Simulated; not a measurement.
# TaRh3, a composed functional +U: a self-consistent calculation at fixed positions

Program: an electronic-structure code (development build), plane waves with its own PAW datasets. The cell is a known structure type with other elements put in, then strained and with its atoms displaced. It was generated, and needn't be a real material.

## Input

Lengths are in Å, energies in eV and positions fractional. Keys for the starting density, mixing and convergence are left out.

```yaml
crystal:
  lattice:
    - [0.028915, 3.430333, 0.10206]
    - [3.581493, 0.028915, -0.033138]
    - [1.843564, 1.611479, -3.959678]
  atoms:
    - { symbol: Ta, position: [0.984532, 0.990917, 0.019212] }
    - { symbol: Rh, position: [0.502449, 0.509636, 0.975524] }
    - { symbol: Rh, position: [0.261489, 0.757208, 0.457164] }
    - { symbol: Rh, position: [0.742623, 0.29453, 0.45847] }
kpoints:
  mp_grid: { grid: [6, 6, 5], shift: [0.0, 0.0, 0.0] }
magnetization:
  spin_polarized: false
scf:
  occupations: { method: tetrahedron }
  lower_state_search: "off"
hamiltonian:
  pseudopotentials: { kind: paw }
  xc: { exchange: { rpbe: 0.27, slater: 0.73 }, correlation: pbe }
  hubbard:
    projectors: all-electron-ortho-atomic
    sites: [{ species: Rh, l: d, u_eff: 1.53 }]
basis:
  ecutwfc: 420
```

## Result

- Free energy: -28520.9020 eV per cell, -7130.2255 eV per atom (its zero depends on the PAW datasets)
- Valence electrons: 64
- k-points at the start of the run: 92
- Spin: not polarised

Electrons near each atom are the smooth valence density's integral over a sphere (radii in Å: Ta 1.40, Rh 1.40). The spheres may overlap, only waves up to 11 Å⁻¹ are summed, and the values aren't ionic charges.

| Atom | Electrons |
|---|---|
| Ta 1 | 12.10 |
| Rh 2 | 17.13 |
| Rh 3 | 17.22 |
| Rh 4 | 17.19 |

Eigenvalues of the Hubbard occupation matrices (for one spin):

- Rh 2 4d: 0.78 0.81 0.82 0.85 0.88
- Rh 3 4d: 0.77 0.81 0.83 0.84 0.87
- Rh 4 4d: 0.76 0.80 0.84 0.85 0.87

Long-wave Fourier components of the smooth valence density, as its integral over the cell times exp(-iG·r), in electrons:

| h k l | d, Å | Re | Im |
|---|---|---|---|
| 0 0 1 | 3.988 | -3.65 | -5.89 |
| 0 1 1 | 3.291 | -1.39 | -1.25 |
| 0 1 0 | 3.243 | -6.81 | 1.53 |
| 1 0 0 | 3.218 | -5.55 | 0.89 |
| 1 0 1 | 3.082 | -2.88 | -1.37 |
| 1 1 1 | 2.497 | -3.71 | -0.73 |
| 1 -1 0 | 2.454 | -3.30 | -1.99 |
| 1 0 -1 | 2.164 | -2.55 | 1.88 |
| 0 1 2 | 2.155 | -5.06 | -3.25 |
| 1 1 0 | 2.145 | 25.7 | -2.52 |
| 1 -1 -1 | 2.144 | 25.6 | -1.84 |
| 0 1 -1 | 2.115 | -1.84 | 1.53 |
| 1 1 2 | 2.089 | 23.9 | 6.22 |
| 1 0 2 | 2.042 | -3.68 | -2.84 |

This state isn't known to be the ground state.
